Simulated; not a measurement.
# Pt4S6Rb2, PBE: a self-consistent calculation at fixed positions

Program: an electronic-structure code (development build), plane waves with its own PAW datasets. The cell is a known structure type with other elements put in, then strained and with its atoms displaced. It was generated, and needn't be a real material.

## Input

Lengths are in Å, energies in eV and positions fractional. Keys for the starting density, mixing and convergence are left out.

```yaml
crystal:
  lattice:
    - [6.96305, -0.107189, 0.097806]
    - [-3.574354, 6.34965, -0.08418]
    - [-3.423452, 2.115203, 6.433561]
  atoms:
    - { symbol: Pt, position: [0.994134, 0.500681, 0.489683] }
    - { symbol: Pt, position: [0.507395, 2.8e-05, 0.494755] }
    - { symbol: Pt, position: [0.991355, 0.993453, 0.500858] }
    - { symbol: S, position: [0.734612, 0.266615, 0.687434] }
    - { symbol: S, position: [0.723784, 0.773772, 0.681815] }
    - { symbol: S, position: [0.233198, 0.288335, 0.681363] }
    - { symbol: S, position: [0.267964, 0.730388, 0.309409] }
    - { symbol: S, position: [0.766016, 0.729325, 0.317235] }
    - { symbol: S, position: [0.273535, 0.230741, 0.312383] }
    - { symbol: Rb, position: [0.701614, 0.295539, 0.100692] }
    - { symbol: Rb, position: [0.289833, 0.69303, 0.890317] }
    - { symbol: Pt, position: [0.502786, 0.500472, 0.501806] }
kpoints:
  mp_grid: { grid: [3, 3, 3], shift: [0.0, 0.0, 0.0] }
magnetization:
  spin_polarized: false
scf:
  occupations: { method: fermi_dirac, width: 0.0959 }
  lower_state_search: "off"
hamiltonian:
  pseudopotentials: { kind: paw }
  xc: pbe
basis:
  ecutwfc: 420
```

## Result

- Free energy: -62046.7797 eV per cell, -5170.5650 eV per atom (its zero depends on the PAW datasets)
- Energy extrapolated to zero smearing: -62046.7793 eV per cell
- Valence electrons: 126
- k-points at the start of the run: 14
- Spin: not polarised

Electrons near each atom are the smooth valence density's integral over a sphere (radii in Å: Pt 1.40, S 1.32, Rb 1.40). The spheres may overlap, only waves up to 11 Å⁻¹ are summed, and the values aren't ionic charges.

| Atom | Electrons |
|---|---|
| Pt 1 | 17.19 |
| Pt 2 | 17.08 |
| Pt 3 | 17.14 |
| S 4 | 5.44 |
| S 5 | 5.56 |
| S 6 | 5.49 |
| S 7 | 5.46 |
| S 8 | 5.54 |
| S 9 | 5.41 |
| Rb 10 | 7.48 |
| Rb 11 | 7.48 |
| Pt 12 | 17.34 |

Long-wave Fourier components of the smooth valence density, as its integral over the cell times exp(-iG·r), in electrons:

| h k l | d, Å | Re | Im |
|---|---|---|---|
| 0 0 1 | 6.492 | -64.3 | -1.11 |
| 0 1 0 | 6.008 | -5.94 | 0.64 |
| 1 -1 -1 | 5.831 | -5.06 | -1.79 |
| 1 0 0 | 5.777 | -5.20 | 2.28 |
| 1 -1 0 | 5.282 | -2.45 | 1.02 |
| 0 1 1 | 5.260 | -2.28 | -1.37 |
| 1 0 -1 | 5.075 | -1.88 | -1.96 |
| 0 1 -1 | 3.871 | -2.50 | -0.80 |
| 1 0 1 | 3.819 | -2.06 | -2.41 |
| 1 -1 -2 | 3.768 | -2.25 | 2.31 |
| 1 -2 -1 | 3.642 | 3.41 | -0.36 |
| 1 1 0 | 3.547 | 3.40 | 2.15 |
| 2 -1 -1 | 3.479 | 3.57 | 0.39 |
| 1 -1 1 | 3.338 | -13.5 | 0.73 |

This state isn't known to be the ground state.
